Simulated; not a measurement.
# Na2Yb2Se4, PBE +U: a self-consistent calculation at fixed positions

Program: an electronic-structure code (development build), plane waves with its own PAW datasets. The cell matches entry 8100306 of the Crystallography Open Database, at 1.017 times its volume per atom.

## Input

Lengths are in Å, energies in eV and positions fractional. Keys for the starting density, mixing and convergence are left out.

```yaml
crystal:
  lattice:
    - [2.04000323, 1.17779915, 6.96360796]
    - [-2.04000323, 1.17779915, 6.96360796]
    - [0.0, -4.71117647, 13.92721592]
  atoms:
    - { symbol: Na, position: [0.0, 0.0, 0.0], spin: 0.0 }
    - { symbol: Na, position: [0.0, 0.0, 0.5], spin: 0.0 }
    - { symbol: Yb, position: [0.5, 0.5, 0.25], spin: 1.0 }
    - { symbol: Yb, position: [0.5, 0.5, 0.75], spin: -1.0 }
    - { symbol: Se, position: [0.24238, 0.24238, 0.12119], spin: 0.0 }
    - { symbol: Se, position: [0.24238, 0.24238, 0.62119], spin: 0.0 }
    - { symbol: Se, position: [0.75762, 0.75762, 0.37881], spin: 0.0 }
    - { symbol: Se, position: [0.75762, 0.75762, 0.87881], spin: 0.0 }
kpoints:
  mp_grid: { grid: [5, 5, 3], shift: [0.5, 0.5, 0.0] }
magnetization:
  spin_polarized: true
scf:
  occupations: { method: fermi_dirac, width: 0.0221 }
hamiltonian:
  pseudopotentials: { kind: paw }
  xc: pbe
  hubbard:
    projectors: all-electron-ortho-atomic
    sites: [{ species: Yb, l: f, u_eff: 6.18 }]
basis:
  ecutwfc: 420
```

## Result

- Free energy: -52449.0648 eV per cell, -6556.1331 eV per atom (its zero depends on the PAW datasets)
- Energy extrapolated to zero smearing: -52449.0583 eV per cell
- Valence electrons: 130
- k-points at the start of the run: 24
- Spin: collinear
- Total spin moment of the cell: about 0.0 μB

Electrons near each atom are the smooth valence density's integral over a sphere (radii in Å: Na 1.40, Yb 1.40, Se 1.40). The spheres may overlap, only waves up to 11 Å⁻¹ are summed, and the values aren't ionic charges. The spin moments are the program's own, from other spheres that don't overlap.

| Atom | Electrons | Spin moment, μB |
|---|---|---|
| Na 1 | 8.25 | 0.00 |
| Na 2 | 8.25 | 0.00 |
| Yb 3 | 21.88 | 0.74 |
| Yb 4 | 21.88 | -0.74 |
| Se 5 | 15.09 | 0.01 |
| Se 6 | 15.09 | -0.01 |
| Se 7 | 15.09 | 0.01 |
| Se 8 | 15.09 | -0.01 |

Long-wave Fourier components of the smooth valence density, as its integral over the cell times exp(-iG·r), in electrons:

| h k l | d, Å | Re | Im |
|---|---|---|---|
| 1 1 2 | 6.964 | -35.7 | 0.00 |
| 0 1 0 | 3.484 | -18.9 | 0.00 |
| 1 0 0 | 3.484 | -18.9 | 0.00 |
| 0 0 2 | 3.484 | -18.9 | 0.00 |
| 2 2 4 | 3.482 | 3.45 | 0.00 |
| 1 0 2 | 3.347 | 1.85 | 0.00 |
| 0 1 2 | 3.347 | 1.85 | 0.00 |
| 1 1 0 | 3.347 | 1.87 | 0.00 |
| 2 1 2 | 2.926 | 87.5 | 0.00 |
| 1 2 2 | 2.926 | 87.5 | 0.00 |
| 1 1 4 | 2.926 | 87.5 | 0.00 |
| 2 2 2 | 2.698 | -8.11 | 0.00 |
| 2 1 4 | 2.698 | -8.11 | 0.00 |
| 1 2 4 | 2.698 | -8.11 | 0.00 |

This state isn't known to be the ground state.
